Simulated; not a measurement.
# HgPbAg2S4, PBE: a self-consistent calculation at fixed positions

Program: an electronic-structure code (development build), plane waves with its own PAW datasets. The cell is a known structure type with other elements put in, at an estimated volume. It was generated, and needn't be a real material.

## Input

Lengths are in Å, energies in eV and positions fractional. Keys for the starting density, mixing and convergence are left out.

```yaml
crystal:
  lattice:
    - [0.0, 5.770134, 0.0]
    - [5.770134, 0.0, 0.0]
    - [2.885067, 2.885067, -5.615224]
  atoms:
    - { symbol: Hg, position: [0.0, 0.0, 0.0] }
    - { symbol: Pb, position: [0.5, 0.5, 0.0] }
    - { symbol: Ag, position: [0.25, 0.75, 0.5] }
    - { symbol: Ag, position: [0.75, 0.25, 0.5] }
    - { symbol: S, position: [0.60342, 0.60342, 0.27356] }
    - { symbol: S, position: [0.39658, 0.87698, 0.72644] }
    - { symbol: S, position: [0.12302, 0.12302, 0.27356] }
    - { symbol: S, position: [0.87698, 0.39658, 0.72644] }
kpoints:
  mp_grid: { grid: [4, 4, 3], shift: [0.5, 0.5, 0.0] }
magnetization:
  spin_polarized: false
scf:
  occupations: { method: fermi_dirac }
  lower_state_search: "off"
hamiltonian:
  pseudopotentials: { kind: paw }
  xc: pbe
basis:
  ecutwfc: 420
```

## Result

- Free energy: -44509.5019 eV per cell, -5563.6877 eV per atom (its zero depends on the PAW datasets)
- Energy extrapolated to zero smearing: -44509.4868 eV per cell
- Valence electrons: 96
- k-points at the start of the run: 16
- Spin: not polarised

Electrons near each atom are the smooth valence density's integral over a sphere (radii in Å: Hg 1.40, Pb 1.40, Ag 1.40, S 1.32). The spheres may overlap, only waves up to 11 Å⁻¹ are summed, and the values aren't ionic charges.

| Atom | Electrons |
|---|---|
| Hg 1 | 18.53 |
| Pb 2 | 12.14 |
| Ag 3 | 18.29 |
| Ag 4 | 18.29 |
| S 5 | 5.42 |
| S 6 | 5.42 |
| S 7 | 5.42 |
| S 8 | 5.42 |

Long-wave Fourier components of the smooth valence density, as its integral over the cell times exp(-iG·r), in electrons:

| h k l | d, Å | Re | Im |
|---|---|---|---|
| 0 0 1 | 5.615 | -7.71 | 0.00 |
| 0 1 0 | 5.132 | 5.15 | 0.00 |
| 0 1 1 | 5.132 | 5.15 | 0.00 |
| 1 0 0 | 5.132 | 5.15 | 0.00 |
| 1 0 1 | 5.132 | 5.15 | 0.00 |
| 1 1 1 | 4.080 | -5.28 | 0.00 |
| 1 -1 0 | 4.080 | -5.29 | 0.00 |
| 1 1 0 | 3.301 | 48.5 | -12.0 |
| 1 1 2 | 3.301 | 48.5 | 12.0 |
| 1 -1 1 | 3.301 | 48.5 | -12.0 |
| 1 -1 -1 | 3.301 | 48.5 | 12.0 |
| 0 1 2 | 3.140 | 5.81 | 0.00 |
| 0 1 -1 | 3.140 | 5.81 | 0.00 |
| 1 0 2 | 3.140 | 5.81 | 0.00 |

This state isn't known to be the ground state.
